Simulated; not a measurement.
# Pd3Na4, PBE with spin-orbit coupling: a self-consistent calculation at fixed positions

Program: an electronic-structure code (development build), plane waves with its own PAW datasets. The cell is a crystal's, with a point defect. It was generated, and needn't be a real material.

## Input

Lengths are in Å, energies in eV and positions fractional. Keys for the starting density, mixing and convergence are left out.

```yaml
crystal:
  lattice:
    - [6.665017, -0.002219, 0.014019]
    - [-0.002025, 6.182972, 0.001884]
    - [0.007728, 0.001138, 3.721898]
  atoms:
    - { symbol: Pd, position: [0.171802, 0.020002, 0.215116], spin: 1, spin_axis: [0.00208, 0.00031, 1.0] }
    - { symbol: Pd, position: [0.800728, 0.984925, 0.725023], spin: 1, spin_axis: [0.00208, 0.00031, 1.0] }
    - { symbol: Pd, position: [0.683419, 0.502164, 0.76842], spin: 1, spin_axis: [0.00208, 0.00031, 1.0] }
    - { symbol: Na, position: [0.58092, 0.190821, 0.244446] }
    - { symbol: Na, position: [0.45068, 0.802008, 0.724527] }
    - { symbol: Na, position: [0.077764, 0.306642, 0.733267] }
    - { symbol: Na, position: [0.933639, 0.700225, 0.276851] }
kpoints:
  mp_grid: { grid: [3, 3, 5], shift: [0.5, 0.5, 0.5] }
magnetization:
  noncollinear: true
  spin_orbit: true
scf:
  occupations: { method: fermi_dirac, width: 0.0689 }
hamiltonian:
  pseudopotentials: { kind: paw_fr }
  xc: pbe
basis:
  ecutwfc: 420
```

## Result

- Free energy: -26868.5836 eV per cell, -3838.3691 eV per atom (its zero depends on the PAW datasets)
- Energy extrapolated to zero smearing: -26868.5583 eV per cell
- Valence electrons: 90
- k-points at the start of the run: 45
- Spin: spinor wavefunctions, with every site's spin moment under 0.01 μB

Electrons near each atom are the smooth valence density's integral over a sphere (radii in Å: Pd 1.40, Na 1.40). The spheres may overlap, only waves up to 11 Å⁻¹ are summed, and the values aren't ionic charges.

| Atom | Electrons |
|---|---|
| Pd 1 | 17.16 |
| Pd 2 | 17.18 |
| Pd 3 | 17.17 |
| Na 4 | 8.48 |
| Na 5 | 8.52 |
| Na 6 | 8.45 |
| Na 7 | 8.55 |

Long-wave Fourier components of the smooth valence density, as its integral over the cell times exp(-iG·r), in electrons:

| h k l | d, Å | Re | Im |
|---|---|---|---|
| 1 0 0 | 6.665 | 5.97 | 17.2 |
| 0 1 0 | 6.183 | 16.3 | -0.05 |
| 1 -1 0 | 4.534 | 12.2 | -10.8 |
| 1 1 0 | 4.531 | 4.57 | -12.6 |
| 0 0 1 | 3.722 | -0.47 | 13.5 |
| 2 0 0 | 3.333 | -7.86 | -14.8 |
| 1 0 1 | 3.255 | -23.1 | -10.1 |
| 1 0 -1 | 3.244 | 21.5 | 4.89 |
| 0 1 1 | 3.190 | -3.14 | -14.8 |
| 0 1 -1 | 3.188 | 2.44 | 10.4 |
| 0 2 0 | 3.091 | 14.4 | -1.06 |
| 2 -1 0 | 2.934 | 12.8 | 2.92 |
| 2 1 0 | 2.933 | -27.8 | 7.77 |
| 1 1 1 | 2.881 | 13.5 | -2.97 |

This state isn't known to be the ground state.
